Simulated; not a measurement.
# B4Ir4Ca2, PBE: a self-consistent calculation at fixed positions

Program: an electronic-structure code (development build), plane waves with its own PAW datasets. The cell is a known structure type with other elements put in, at an estimated volume. It was generated, and needn't be a real material.

## Input

Lengths are in Å, energies in eV and positions fractional. Keys for the starting density, mixing and convergence are left out.

```yaml
crystal:
  lattice:
    - [0.0, 4.515639, 2.838402]
    - [0.0, -4.515639, 2.838402]
    - [5.24447, 0.0, -2.838402]
  atoms:
    - { symbol: B, position: [0.694, 0.806, 0.25] }
    - { symbol: B, position: [0.056, 0.444, 0.25] }
    - { symbol: B, position: [0.306, 0.194, 0.75] }
    - { symbol: B, position: [0.944, 0.556, 0.75] }
    - { symbol: Ir, position: [0.74713, 0.49713, 0.99426] }
    - { symbol: Ir, position: [0.00287, 0.75287, 0.50574] }
    - { symbol: Ir, position: [0.25287, 0.50287, 0.00574] }
    - { symbol: Ir, position: [0.99713, 0.24713, 0.49426] }
    - { symbol: Ca, position: [0.375, 0.125, 0.25] }
    - { symbol: Ca, position: [0.625, 0.875, 0.75] }
kpoints:
  mp_grid: { grid: [4, 4, 4], shift: [0.5, 0.5, 0.0] }
magnetization:
  spin_polarized: false
scf:
  occupations: { method: fermi_dirac, width: 0.0109 }
  lower_state_search: "off"
hamiltonian:
  pseudopotentials: { kind: paw }
  xc: pbe
basis:
  ecutwfc: 420
```

## Result

- Free energy: -52004.4672 eV per cell, -5200.4467 eV per atom (its zero depends on the PAW datasets)
- Energy extrapolated to zero smearing: -52004.4658 eV per cell
- Valence electrons: 100
- k-points at the start of the run: 15
- Spin: not polarised

Electrons near each atom are the smooth valence density's integral over a sphere (radii in Å: B 1.15, Ir 1.40, Ca 1.40). The spheres may overlap, only waves up to 11 Å⁻¹ are summed, and the values aren't ionic charges.

| Atom | Electrons |
|---|---|
| B 1 | 3.46 |
| B 2 | 3.46 |
| B 3 | 3.46 |
| B 4 | 3.46 |
| Ir 5 | 16.69 |
| Ir 6 | 16.69 |
| Ir 7 | 16.69 |
| Ir 8 | 16.69 |
| Ca 9 | 8.59 |
| Ca 10 | 8.59 |

Long-wave Fourier components of the smooth valence density, as its integral over the cell times exp(-iG·r), in electrons:

| h k l | d, Å | Re | Im |
|---|---|---|---|
| 0 1 0 | 4.369 | -17.8 | 0.00 |
| 0 1 -1 | 4.369 | -17.8 | 0.00 |
| 1 0 0 | 4.369 | 17.8 | 0.00 |
| 1 0 -1 | 4.369 | -17.8 | 0.00 |
| 1 -1 1 | 3.422 | -6.34 | 0.00 |
| 1 -1 -1 | 3.422 | 6.34 | 0.00 |
| 0 1 1 | 2.827 | -25.8 | 0.00 |
| 0 1 -2 | 2.827 | -25.8 | 0.00 |
| 1 0 1 | 2.827 | -25.8 | 0.00 |
| 1 0 -2 | 2.827 | 25.8 | 0.00 |
| 0 0 2 | 2.622 | 19.7 | 0.00 |
| 1 -2 0 | 2.578 | -6.75 | 0.00 |
| 1 -2 1 | 2.578 | 6.75 | 0.00 |
| 2 -1 0 | 2.578 | 6.75 | 0.00 |

This state isn't known to be the ground state.
